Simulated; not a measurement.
# Pb8Pt2, HSE06: a self-consistent calculation at fixed positions

Program: an electronic-structure code (development build), plane waves with its own PAW datasets. The cell is strained, with displaced atoms. It was generated, and needn't be a real material.

## Input

Lengths are in Å, energies in eV and positions fractional. Keys for the starting density, mixing and convergence are left out.

```yaml
crystal:
  lattice:
    - [6.615546, 0.002761, 0.004102]
    - [0.002761, 6.613285, 0.006118]
    - [0.00368, 0.005489, 5.940792]
  atoms:
    - { symbol: Pb, position: [0.170696, 0.666345, 0.275942] }
    - { symbol: Pb, position: [0.315232, 0.166147, 0.262728] }
    - { symbol: Pb, position: [0.817068, 0.30978, 0.243729] }
    - { symbol: Pb, position: [0.66707, 0.817213, 0.258726] }
    - { symbol: Pb, position: [0.176194, 0.322549, 0.749406] }
    - { symbol: Pb, position: [0.329856, 0.830285, 0.733456] }
    - { symbol: Pb, position: [0.802456, 0.678882, 0.762282] }
    - { symbol: Pb, position: [0.671338, 0.164383, 0.741852] }
    - { symbol: Pt, position: [0.996107, 0.004901, 0.990601] }
    - { symbol: Pt, position: [0.503796, 0.516249, 0.99809] }
kpoints:
  mp_grid: { grid: [2, 2, 2], shift: [0, 0, 0] }
magnetization:
  spin_polarized: false
scf:
  occupations: { method: methfessel_paxton, width: 0.0123 }
hamiltonian:
  pseudopotentials: { kind: paw }
  xc: hse06
basis:
  ecutwfc: 420
```

## Result

The hybrid ran on the mesh above. Its free energy and density were then corrected to a 3×3×3 mesh, by adding the change that a PBE run showed between the two meshes.

- Free energy: -120331.8231 eV per cell, -12033.1823 eV per atom (its zero depends on the PAW datasets)
- Valence electrons: 148
- k-points at the start of the run: 8
- Spin: not polarised

Electrons near each atom are the smooth valence density's integral over a sphere (radii in Å: Pb 1.40, Pt 1.40). The spheres may overlap, only waves up to 11 Å⁻¹ are summed, and the values aren't ionic charges.

| Atom | Electrons |
|---|---|
| Pb 1 | 11.99 |
| Pb 2 | 12.01 |
| Pb 3 | 12.03 |
| Pb 4 | 12.04 |
| Pb 5 | 12.02 |
| Pb 6 | 12.04 |
| Pb 7 | 12.08 |
| Pb 8 | 12.04 |
| Pt 9 | 17.09 |
| Pt 10 | 17.11 |

Long-wave Fourier components of the smooth valence density, as its integral over the cell times exp(-iG·r), in electrons:

| h k l | d, Å | Re | Im |
|---|---|---|---|
| 1 0 0 | 6.615 | -2.32 | 1.25 |
| 0 1 0 | 6.613 | 2.09 | 1.18 |
| 0 0 1 | 5.941 | 27.5 | 1.23 |
| 1 1 0 | 4.679 | 11.0 | -3.88 |
| 1 -1 0 | 4.675 | 13.3 | 4.16 |
| 0 1 1 | 4.423 | -1.43 | 1.07 |
| 1 0 1 | 4.423 | 0.33 | 2.96 |
| 1 0 -1 | 4.417 | 1.56 | 5.02 |
| 0 1 -1 | 4.415 | -0.59 | -1.72 |
| 1 1 1 | 3.680 | 25.1 | -3.40 |
| 1 -1 -1 | 3.675 | 28.4 | -0.74 |
| 1 -1 1 | 3.673 | 27.2 | 3.44 |
| 1 1 -1 | 3.672 | 24.6 | -2.12 |
| 2 0 0 | 3.308 | -16.2 | -3.30 |

This state isn't known to be the ground state.
